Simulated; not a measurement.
# BInPd3, PBE: a self-consistent calculation at fixed positions

Program: an electronic-structure code (development build), plane waves with its own PAW datasets. The cell is a known structure type with other elements put in, then strained and with its atoms displaced. It was generated, and needn't be a real material.

## Input

Lengths are in Å, energies in eV and positions fractional. Keys for the starting density, mixing and convergence are left out.

```yaml
crystal:
  lattice:
    - [4.34482, 0.019834, -0.067689]
    - [0.019834, 4.391294, -0.040417]
    - [-0.067689, -0.040417, 4.363929]
  atoms:
    - { symbol: B, position: [0.535028, 0.488585, 0.49838] }
    - { symbol: In, position: [0.995175, 0.003455, 0.896336] }
    - { symbol: Pd, position: [0.947049, 0.459102, 0.457992] }
    - { symbol: Pd, position: [0.530872, 0.875493, 0.532183] }
    - { symbol: Pd, position: [0.489329, 0.502449, 0.986952] }
kpoints:
  mp_grid: { grid: [4, 4, 4], shift: [0.5, 0.5, 0.0] }
magnetization:
  spin_polarized: false
scf:
  occupations: { method: fermi_dirac }
  lower_state_search: "off"
hamiltonian:
  pseudopotentials: { kind: paw }
  xc: pbe
basis:
  ecutwfc: 420
```

## Result

- Free energy: -26671.3897 eV per cell, -5334.2779 eV per atom (its zero depends on the PAW datasets)
- Energy extrapolated to zero smearing: -26671.3560 eV per cell
- Valence electrons: 70
- k-points at the start of the run: 32
- Spin: not polarised

Electrons near each atom are the smooth valence density's integral over a sphere (radii in Å: B 1.15, In 1.40, Pd 1.40). The spheres may overlap, only waves up to 11 Å⁻¹ are summed, and the values aren't ionic charges.

| Atom | Electrons |
|---|---|
| B 1 | 4.05 |
| In 2 | 11.39 |
| Pd 3 | 17.55 |
| Pd 4 | 17.77 |
| Pd 5 | 17.36 |

Long-wave Fourier components of the smooth valence density, as its integral over the cell times exp(-iG·r), in electrons:

| h k l | d, Å | Re | Im |
|---|---|---|---|
| 0 1 0 | 4.391 | -10.6 | 6.45 |
| 0 0 1 | 4.362 | -7.98 | 6.21 |
| 1 0 0 | 4.343 | -7.24 | 7.33 |
| 1 0 -1 | 3.126 | -4.31 | -5.50 |
| 0 1 -1 | 3.123 | 0.97 | -13.7 |
| 1 1 0 | 3.101 | 1.24 | -12.9 |
| 1 -1 0 | 3.074 | 2.39 | 9.92 |
| 0 1 1 | 3.067 | -3.88 | 3.17 |
| 1 0 1 | 3.031 | -3.30 | -8.44 |
| 1 1 -1 | 2.570 | 30.8 | 6.54 |
| 1 -1 -1 | 2.524 | 31.0 | -12.1 |
| 1 -1 1 | 2.502 | 26.4 | 0.15 |
| 1 1 1 | 2.487 | 29.1 | 16.4 |
| 0 2 0 | 2.195 | 21.8 | 12.1 |

This state isn't known to be the ground state.
